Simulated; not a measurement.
# Ge8Li4Ca4, PBE: a self-consistent calculation at fixed positions

Program: an electronic-structure code (development build), plane waves with its own PAW datasets. The cell is strained, with displaced atoms. It was generated, and needn't be a real material.

## Input

Lengths are in Å, energies in eV and positions fractional. Keys for the starting density, mixing and convergence are left out.

```yaml
crystal:
  lattice:
    - [8.016242, -0.123936, -0.045433]
    - [-0.060355, 4.005591, -0.056215]
    - [-0.060633, -0.154056, 11.160326]
  atoms:
    - { symbol: Ge, position: [0.666297, 0.243509, 0.684603] }
    - { symbol: Ge, position: [0.834083, 0.705878, 0.166487] }
    - { symbol: Ge, position: [0.183107, 0.295693, 0.817658] }
    - { symbol: Ge, position: [0.312622, 0.713308, 0.318506] }
    - { symbol: Li, position: [0.000128, 0.226498, 0.616436] }
    - { symbol: Li, position: [0.491966, 0.788705, 0.135069] }
    - { symbol: Li, position: [0.485808, 0.257788, 0.890884] }
    - { symbol: Li, position: [0.015893, 0.73928, 0.393415] }
    - { symbol: Ge, position: [0.22751, 0.234476, 0.425038] }
    - { symbol: Ge, position: [0.285275, 0.681929, 0.929771] }
    - { symbol: Ge, position: [0.726336, 0.21775, 0.056924] }
    - { symbol: Ge, position: [0.773386, 0.804866, 0.545968] }
    - { symbol: Ca, position: [0.121519, 0.245335, 0.137533] }
    - { symbol: Ca, position: [0.344368, 0.7786, 0.633605] }
    - { symbol: Ca, position: [0.628724, 0.190859, 0.388295] }
    - { symbol: Ca, position: [0.870512, 0.763624, 0.867213] }
kpoints:
  mp_grid: { grid: [3, 5, 2], shift: [0.5, 0.0, 0.5] }
magnetization:
  spin_polarized: false
scf:
  occupations: { method: fermi_dirac }
  lower_state_search: "off"
hamiltonian:
  pseudopotentials: { kind: paw }
  xc: pbe
basis:
  ecutwfc: 420
```

## Result

- Free energy: -42451.8199 eV per cell, -2653.2387 eV per atom (its zero depends on the PAW datasets)
- Energy extrapolated to zero smearing: -42451.7202 eV per cell
- Valence electrons: 164
- k-points at the start of the run: 15
- Spin: not polarised

Electrons near each atom are the smooth valence density's integral over a sphere (radii in Å: Ge 1.40, Li 1.40, Ca 1.40). The spheres may overlap, only waves up to 11 Å⁻¹ are summed, and the values aren't ionic charges.

| Atom | Electrons |
|---|---|
| Ge 1 | 12.84 |
| Ge 2 | 12.94 |
| Ge 3 | 13.20 |
| Ge 4 | 13.05 |
| Li 5 | 2.75 |
| Li 6 | 2.70 |
| Li 7 | 2.84 |
| Li 8 | 2.83 |
| Ge 9 | 13.04 |
| Ge 10 | 13.16 |
| Ge 11 | 12.96 |
| Ge 12 | 12.95 |
| Ca 13 | 8.41 |
| Ca 14 | 8.41 |
| Ca 15 | 8.47 |
| Ca 16 | 8.40 |

Long-wave Fourier components of the smooth valence density, as its integral over the cell times exp(-iG·r), in electrons:

| h k l | d, Å | Re | Im |
|---|---|---|---|
| 0 0 1 | 11.156 | -0.12 | 0.03 |
| 1 0 0 | 8.013 | 0.73 | -2.52 |
| 1 0 -1 | 6.545 | 10.4 | 3.96 |
| 1 0 1 | 6.472 | 9.92 | -1.54 |
| 0 0 2 | 5.578 | 3.52 | 3.49 |
| 1 0 -2 | 4.604 | -44.1 | 10.7 |
| 1 0 2 | 4.553 | 42.2 | 6.05 |
| 2 0 0 | 4.006 | -62.7 | 0.92 |
| 0 1 0 | 4.003 | -0.71 | -1.33 |
| 0 1 -1 | 3.802 | -20.0 | 0.02 |
| 2 0 -1 | 3.785 | -4.71 | 5.82 |
| 2 0 1 | 3.757 | 8.67 | 3.69 |
| 0 1 1 | 3.735 | -0.78 | -0.40 |
| 0 0 3 | 3.719 | -4.30 | -6.08 |

This state isn't known to be the ground state.
